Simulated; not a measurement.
# SeTmCl3, a composed functional: a self-consistent calculation at fixed positions

Program: an electronic-structure code (development build), plane waves with its own PAW datasets. The cell is a known structure type with other elements put in, at an estimated volume. It was generated, and needn't be a real material.

## Input

Lengths are in Å, energies in eV and positions fractional. Keys for the starting density, mixing and convergence are left out.

```yaml
crystal:
  lattice:
    - [5.16580369, 0.0, 0.0]
    - [0.0, 5.16580369, 0.0]
    - [0.0, 0.0, 5.16580369]
  atoms:
    - { symbol: Se, position: [0.0, 0.0, 0.0] }
    - { symbol: Tm, position: [0.5, 0.5, 0.5] }
    - { symbol: Cl, position: [0.0, 0.5, 0.5] }
    - { symbol: Cl, position: [0.5, 0.0, 0.5] }
    - { symbol: Cl, position: [0.5, 0.5, 0.0] }
kpoints:
  mp_grid: { grid: [4, 4, 4], shift: [0.5, 0.5, 0.5] }
magnetization:
  spin_polarized: false
scf:
  occupations: { method: fermi_dirac }
  lower_state_search: "off"
hamiltonian:
  pseudopotentials: { kind: paw }
  xc:
    exchange: { pbe: { weight: 1.0, kappa: 0.513, mu: 0.2408 } }
    correlation: { pbe: { weight: 1.0, beta: 0.0394 } }
basis:
  ecutwfc: 420
```

## Result

- Free energy: -21681.3073 eV per cell, -4336.2615 eV per atom (its zero depends on the PAW datasets)
- Energy extrapolated to zero smearing: -21680.9568 eV per cell
- Valence electrons: 60
- k-points at the start of the run: 4
- Spin: not polarised

Electrons near each atom are the smooth valence density's integral over a sphere (radii in Å: Se 1.40, Tm 1.40, Cl 1.28). The spheres may overlap, only waves up to 11 Å⁻¹ are summed, and the values aren't ionic charges.

| Atom | Electrons |
|---|---|
| Se 1 | 14.37 |
| Tm 2 | 20.86 |
| Cl 3 | 6.24 |
| Cl 4 | 6.24 |
| Cl 5 | 6.24 |

Long-wave Fourier components of the smooth valence density, as its integral over the cell times exp(-iG·r), in electrons:

| h k l | d, Å | Re | Im |
|---|---|---|---|
| 0 0 1 | 5.166 | -11.4 | 0.00 |
| 0 1 0 | 5.166 | -11.4 | 0.00 |
| 1 0 0 | 5.166 | -11.4 | 0.00 |
| 0 1 1 | 3.653 | 24.9 | 0.00 |
| 0 1 -1 | 3.653 | 24.9 | 0.00 |
| 1 0 1 | 3.653 | 24.9 | 0.00 |
| 1 0 -1 | 3.653 | 24.9 | 0.00 |
| 1 1 0 | 3.653 | 24.9 | 0.00 |
| 1 -1 0 | 3.653 | 24.9 | 0.00 |
| 1 1 1 | 2.982 | 5.47 | 0.00 |
| 1 1 -1 | 2.982 | 5.47 | 0.00 |
| 1 -1 1 | 2.982 | 5.47 | 0.00 |
| 1 -1 -1 | 2.982 | 5.47 | 0.00 |
| 0 0 2 | 2.583 | 32.3 | 0.00 |

This state isn't known to be the ground state.
